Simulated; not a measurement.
# KF, r2SCAN: a self-consistent calculation at fixed positions

Program: an electronic-structure code (development build), plane waves with its own PAW datasets. The cell is a known structure type with other elements put in, at an estimated volume, with no exact symmetry. It was generated, and needn't be a real material.

## Input

Lengths are in Å, energies in eV and positions fractional. Keys for the starting density, mixing and convergence are left out.

```yaml
crystal:
  lattice:
    - [0.01017025, 2.66767757, 2.76528089]
    - [2.75177869, -0.01044446, 2.7858956]
    - [2.76368397, 2.70019756, -0.02234974]
  atoms:
    - { symbol: K, position: [0.998738, 0.015478, 0.966133] }
    - { symbol: F, position: [0.507475, 0.475761, 0.536141] }
kpoints:
  mp_grid: { grid: [6, 6, 6], shift: [0.5, 0.5, 0.0] }
magnetization:
  spin_polarized: false
scf:
  occupations: { method: fermi_dirac }
  lower_state_search: "off"
hamiltonian:
  pseudopotentials: { kind: paw }
  xc: r2scan
basis:
  ecutwfc: 500
```

## Result

- Free energy: -2355.1117 eV per cell, -1177.5559 eV per atom (its zero depends on the PAW datasets)
- Energy extrapolated to zero smearing: -2355.1117 eV per cell
- Valence electrons: 16
- k-points at the start of the run: 108
- Spin: not polarised

Electrons near each atom are the smooth valence density's integral over a sphere (radii in Å: K 1.40, F 0.96). The spheres may overlap, only waves up to 11 Å⁻¹ are summed, and the values aren't ionic charges.

| Atom | Electrons |
|---|---|
| K 1 | 7.85 |
| F 2 | 6.71 |

Long-wave Fourier components of the smooth valence density, as its integral over the cell times exp(-iG·r), in electrons:

| h k l | d, Å | Re | Im |
|---|---|---|---|
| 0 0 1 | 3.192 | -0.42 | 2.43 |
| 0 1 0 | 3.173 | -0.41 | -1.39 |
| 1 1 1 | 3.157 | -0.46 | 1.35 |
| 1 0 0 | 3.141 | -0.46 | 0.31 |
| 1 1 0 | 2.787 | 10.1 | 0.15 |
| 0 1 1 | 2.753 | 9.96 | 0.14 |
| 1 0 1 | 2.689 | 9.50 | -0.44 |
| 1 0 -1 | 1.959 | 6.58 | 0.13 |
| 1 2 1 | 1.958 | 6.69 | 0.19 |
| 0 1 -1 | 1.950 | 6.25 | 0.59 |
| 1 1 2 | 1.931 | 6.17 | -0.41 |
| 2 1 1 | 1.920 | 6.42 | -0.29 |
| 1 -1 0 | 1.916 | 6.38 | -0.47 |
| 1 1 -1 | 1.682 | -1.10 | -1.61 |

This state isn't known to be the ground state.
